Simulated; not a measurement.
# Fe2Ni4S8, PBE: a self-consistent calculation at fixed positions

Program: an electronic-structure code (development build), plane waves with its own PAW datasets. The cell is a slab in vacuum. It was generated, and needn't be a real material.

## Input

Lengths are in Å, energies in eV and positions fractional. Keys for the starting density, mixing and convergence are left out.

```yaml
crystal:
  lattice:
    - [6.49821, 0.0, 0.0]
    - [-0.15803, -9.192806, 0.0]
    - [0.0, 0.0, 19.09262765]
  atoms:
    - { symbol: Fe, position: [0.620436, 0.528169, 0.54433862], spin: 4.0 }
    - { symbol: Fe, position: [0.154174, 0.256004, 0.54302752], spin: 4.0 }
    - { symbol: Ni, position: [0.392214, 0.897145, 0.55480198], spin: 2.0 }
    - { symbol: Ni, position: [0.869155, 0.880352, 0.54655274], spin: 2.0 }
    - { symbol: Ni, position: [0.652981, 0.136416, 0.45380292], spin: 2.0 }
    - { symbol: Ni, position: [0.110528, 0.643475, 0.46285709], spin: 2.0 }
    - { symbol: S, position: [0.932842, 0.661077, 0.54524614], spin: 0.0 }
    - { symbol: S, position: [0.422196, 0.143123, 0.53514368], spin: 0.0 }
    - { symbol: S, position: [0.154115, 0.874496, 0.4751235], spin: 0.0 }
    - { symbol: S, position: [0.622797, 0.889036, 0.4710015], spin: 0.0 }
    - { symbol: S, position: [0.380022, 0.652013, 0.54062246], spin: 0.0 }
    - { symbol: S, position: [0.872873, 0.162012, 0.54534572], spin: 0.0 }
    - { symbol: S, position: [0.601006, 0.370716, 0.44519802], spin: 0.0 }
    - { symbol: S, position: [0.143701, 0.414813, 0.45328402], spin: 0.0 }
kpoints:
  mp_grid: { grid: [3, 2, 1], shift: [0.5, 0.5, 0.0] }
magnetization:
  spin_polarized: true
scf:
  occupations: { method: cold, width: 0.0542 }
hamiltonian:
  pseudopotentials: { kind: paw }
  xc: pbe
efield:
  axis: 3
  dipole_correction: true
basis:
  ecutwfc: 420
```

## Result

- Free energy: -39531.9175 eV per cell, -2823.7084 eV per atom (its zero depends on the PAW datasets)
- Energy extrapolated to zero smearing: -39531.9155 eV per cell
- Valence electrons: 152
- k-points at the start of the run: 3
- Spin: collinear
- Total spin moment of the cell: about 5.1 μB

Electrons near each atom are the smooth valence density's integral over a sphere (radii in Å: Fe 1.40, Ni 1.38, S 1.32). The spheres may overlap, only waves up to 11 Å⁻¹ are summed, and the values aren't ionic charges. The spin moments are the program's own, from other spheres that don't overlap.

| Atom | Electrons | Spin moment, μB |
|---|---|---|
| Fe 1 | 15.73 | 2.48 |
| Fe 2 | 16.07 | 2.19 |
| Ni 3 | 17.85 | -0.29 |
| Ni 4 | 17.88 | -0.05 |
| Ni 5 | 17.84 | -0.15 |
| Ni 6 | 18.33 | -0.17 |
| S 7 | 5.75 | 0.00 |
| S 8 | 5.56 | 0.01 |
| S 9 | 5.41 | 0.00 |
| S 10 | 5.39 | -0.04 |
| S 11 | 5.66 | 0.02 |
| S 12 | 5.49 | -0.01 |
| S 13 | 5.19 | -0.01 |
| S 14 | 5.29 | 0.05 |

Long-wave Fourier components of the smooth valence density, as its integral over the cell times exp(-iG·r), in electrons:

| h k l | d, Å | Re | Im |
|---|---|---|---|
| 0 0 1 | 19.093 | -144 | 10.8 |
| 0 0 2 | 9.546 | 123 | -20.0 |
| 0 1 0 | 9.193 | 11.2 | 10.9 |
| 0 1 1 | 8.283 | -15.9 | -6.07 |
| 0 1 -1 | 8.283 | -5.30 | -15.1 |
| 0 1 2 | 6.622 | 18.2 | 1.39 |
| 0 1 -2 | 6.622 | -0.77 | 17.8 |
| 1 0 0 | 6.497 | -2.40 | 1.05 |
| 0 0 3 | 6.364 | -91.3 | 26.1 |
| 1 0 1 | 6.151 | 3.43 | -1.82 |
| 1 0 -1 | 6.151 | 0.36 | 0.10 |
| 1 0 2 | 5.371 | -3.23 | 2.24 |
| 1 0 -2 | 5.371 | 2.25 | -1.59 |
| 1 -1 0 | 5.349 | -13.4 | -0.26 |

This state isn't known to be the ground state.
